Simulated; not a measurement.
# Hg2Se2S, a composed functional: a self-consistent calculation at fixed positions

Program: an electronic-structure code (development build), plane waves with its own PAW datasets. The cell is a crystal's, with a point defect. It was generated, and needn't be a real material.

## Input

Lengths are in Å, energies in eV and positions fractional. Keys for the starting density, mixing and convergence are left out.

```yaml
crystal:
  lattice:
    - [4.02115, -0.069058, 0.072434]
    - [-2.070381, 3.369882, 0.009714]
    - [-1.862329, 1.269456, 8.724588]
  atoms:
    - { symbol: Hg, position: [0.40191, 0.569361, 0.2021] }
    - { symbol: Hg, position: [0.616089, 0.44771, 0.789782] }
    - { symbol: Se, position: [0.208999, 0.862046, 0.627436] }
    - { symbol: Se, position: [0.789125, 0.274626, 0.362461] }
    - { symbol: S, position: [0.022328, 0.019054, 0.976915] }
kpoints:
  mp_grid: { grid: [5, 6, 2], shift: [0.0, 0.5, 0.0] }
magnetization:
  spin_polarized: false
scf:
  occupations: { method: fermi_dirac }
  lower_state_search: "off"
hamiltonian:
  pseudopotentials: { kind: paw }
  xc: { exchange: r2scan, correlation: pbesol }
basis:
  ecutwfc: 500
```

## Result

- Free energy: -39559.9535 eV per cell, -7911.9907 eV per atom (its zero depends on the PAW datasets)
- Energy extrapolated to zero smearing: -39559.8942 eV per cell
- Valence electrons: 78
- k-points at the start of the run: 30
- Spin: not polarised

Electrons near each atom are the smooth valence density's integral over a sphere (radii in Å: Hg 1.40, Se 1.40, S 1.32). The spheres may overlap, only waves up to 11 Å⁻¹ are summed, and the values aren't ionic charges.

| Atom | Electrons |
|---|---|
| Hg 1 | 18.52 |
| Hg 2 | 18.58 |
| Se 3 | 14.93 |
| Se 4 | 14.95 |
| S 5 | 5.17 |

Long-wave Fourier components of the smooth valence density, as its integral over the cell times exp(-iG·r), in electrons:

| h k l | d, Å | Re | Im |
|---|---|---|---|
| 0 0 1 | 8.738 | -4.82 | 0.39 |
| 0 0 2 | 4.369 | -25.2 | -0.33 |
| 1 -1 -1 | 3.458 | -11.7 | 1.93 |
| 1 -1 0 | 3.393 | -1.69 | -8.59 |
| 1 0 0 | 3.379 | -12.4 | 0.80 |
| 0 1 0 | 3.294 | -16.2 | -1.60 |
| 0 1 1 | 3.252 | -13.0 | 7.86 |
| 1 0 -1 | 3.243 | -7.07 | -1.15 |
| 1 0 1 | 3.068 | -5.83 | 1.12 |
| 1 -1 -2 | 3.062 | -7.66 | 5.05 |
| 0 1 -1 | 2.937 | -2.37 | -4.54 |
| 1 -1 1 | 2.933 | 44.4 | 9.97 |
| 0 0 3 | 2.913 | 1.44 | 1.32 |
| 0 1 2 | 2.850 | 44.1 | -6.64 |

This state isn't known to be the ground state.
